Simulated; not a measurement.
# Bi2O4GdBr, a composed functional: a self-consistent calculation at fixed positions

Program: an electronic-structure code (development build), plane waves with its own PAW datasets. The cell is a crystal's, with a point defect. It was generated, and needn't be a real material.

## Input

Lengths are in Å, energies in eV and positions fractional. Keys for the starting density, mixing and convergence are left out.

```yaml
crystal:
  lattice:
    - [3.849492, 0.011386, 0.005471]
    - [0.011386, 3.815708, -0.018406]
    - [0.012939, -0.043531, 9.160556]
  atoms:
    - { symbol: Bi, position: [0.493786, 0.476331, 0.763221] }
    - { symbol: Bi, position: [0.509972, 0.523841, 0.26197] }
    - { symbol: O, position: [0.533544, 0.050232, 0.832899] }
    - { symbol: O, position: [0.959935, 0.475606, 0.8352] }
    - { symbol: O, position: [0.443203, 0.053356, 0.158621] }
    - { symbol: O, position: [0.026216, 0.537364, 0.195071] }
    - { symbol: Gd, position: [0.93543, 0.932753, 0.992402] }
    - { symbol: Br, position: [0.939719, 0.990082, 0.516659] }
kpoints:
  mp_grid: { grid: [5, 5, 2], shift: [0.5, 0.0, 0.5] }
magnetization:
  spin_polarized: false
scf:
  occupations: { method: fermi_dirac }
  lower_state_search: "off"
hamiltonian:
  pseudopotentials: { kind: paw }
  xc: { exchange: { slater: 0.11, rpw86: 0.89 }, correlation: pbe }
basis:
  ecutwfc: 420
```

## Result

- Free energy: -39286.0562 eV per cell, -4910.7570 eV per atom (its zero depends on the PAW datasets)
- Energy extrapolated to zero smearing: -39285.7612 eV per cell
- Valence electrons: 79
- k-points at the start of the run: 25
- Spin: not polarised

Electrons near each atom are the smooth valence density's integral over a sphere (radii in Å: Bi 1.40, O 0.95, Gd 1.40, Br 1.40). The spheres may overlap, only waves up to 11 Å⁻¹ are summed, and the values aren't ionic charges.

| Atom | Electrons |
|---|---|
| Bi 1 | 13.71 |
| Bi 2 | 13.14 |
| O 3 | 5.99 |
| O 4 | 5.88 |
| O 5 | 5.73 |
| O 6 | 5.81 |
| Gd 7 | 15.95 |
| Br 8 | 6.05 |

Long-wave Fourier components of the smooth valence density, as its integral over the cell times exp(-iG·r), in electrons:

| h k l | d, Å | Re | Im |
|---|---|---|---|
| 0 0 1 | 9.160 | 21.3 | 1.12 |
| 0 0 2 | 4.580 | -14.7 | 4.69 |
| 1 0 0 | 3.849 | -3.75 | 6.43 |
| 0 1 0 | 3.816 | -3.88 | 2.64 |
| 1 0 1 | 3.553 | 3.14 | 3.24 |
| 1 0 -1 | 3.545 | 10.3 | 3.15 |
| 0 1 -1 | 3.534 | 3.90 | 1.38 |
| 0 1 1 | 3.510 | 12.0 | 4.10 |
| 0 0 3 | 3.053 | -9.99 | 4.23 |
| 1 0 2 | 2.951 | 21.7 | 4.10 |
| 0 1 -2 | 2.946 | 28.0 | 8.45 |
| 1 0 -2 | 2.943 | 29.6 | 6.17 |
| 0 1 2 | 2.918 | 29.3 | 1.74 |
| 1 1 0 | 2.718 | 6.64 | 9.92 |

This state isn't known to be the ground state.
